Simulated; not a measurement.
# MnCo, LDA: a self-consistent calculation at fixed positions

Program: an electronic-structure code (development build), plane waves with its own PAW datasets. The cell is a known structure type with other elements put in, at an estimated volume. It was generated, and needn't be a real material.

## Input

Lengths are in Å, energies in eV and positions fractional. Keys for the starting density, mixing and convergence are left out.

```yaml
crystal:
  lattice:
    - [2.9122875, 0.0, 0.0]
    - [0.0, 2.9122875, 0.0]
    - [0.0, 0.0, 2.9122875]
  atoms:
    - { symbol: Mn, position: [0.0, 0.0, 0.0], spin: 3.15, spin_axis: [0.0, 0.0, 1.0] }
    - { symbol: Co, position: [0.5, 0.5, 0.5], spin: 2.1, spin_axis: [0.86603, 0.0, 0.5] }
kpoints:
  mp_grid: { grid: [6, 6, 6], shift: [0.0, 0.0, 0.0] }
magnetization:
  noncollinear: true
  spin_orbit: false
scf:
  occupations: { method: fermi_dirac, width: 0.1124 }
hamiltonian:
  pseudopotentials: { kind: paw }
  xc: lda
basis:
  ecutwfc: 420
```

## Result

The moments were held by a constraint that the input above leaves out: spin_locking {"lock_directions": true}.

- Free energy: -8903.4421 eV per cell, -4451.7210 eV per atom (its zero depends on the PAW datasets)
- Energy extrapolated to zero smearing: -8903.4009 eV per cell
- Valence electrons: 32
- k-points at the start of the run: 20
- Spin: spinor wavefunctions
- Total spin moment of the cell: about (1.1, 0.0, 3.6) μB

Electrons near each atom are the smooth valence density's integral over a sphere (radii in Å: Mn 1.40, Co 1.39). The spheres may overlap, only waves up to 11 Å⁻¹ are summed, and the values aren't ionic charges. The spin moments are the program's own, under a smooth weight round each atom that overlaps its neighbours', so an atom can show some of a neighbour's spin and they needn't add up to the total.

| Atom | Electrons | Spin moment (x, y, z), μB |
|---|---|---|
| Mn 1 | 14.55 | 0.01, 0.00, 2.77 |
| Co 2 | 16.69 | 1.06, 0.00, 0.71 |

Long-wave Fourier components of the smooth valence density, as its integral over the cell times exp(-iG·r), in electrons:

| h k l | d, Å | Re | Im |
|---|---|---|---|
| 0 0 1 | 2.912 | -2.21 | 0.00 |
| 0 1 0 | 2.912 | -2.21 | 0.00 |
| 1 0 0 | 2.912 | -2.21 | 0.00 |
| 0 1 1 | 2.059 | 17.4 | 0.00 |
| 0 1 -1 | 2.059 | 17.4 | 0.00 |
| 1 0 1 | 2.059 | 17.4 | 0.00 |
| 1 0 -1 | 2.059 | 17.4 | 0.00 |
| 1 1 0 | 2.059 | 17.4 | 0.00 |
| 1 -1 0 | 2.059 | 17.4 | 0.00 |
| 1 1 1 | 1.681 | -1.93 | 0.00 |
| 1 1 -1 | 1.681 | -1.93 | 0.00 |
| 1 -1 1 | 1.681 | -1.93 | 0.00 |
| 1 -1 -1 | 1.681 | -1.93 | 0.00 |
| 0 0 2 | 1.456 | 11.7 | 0.00 |
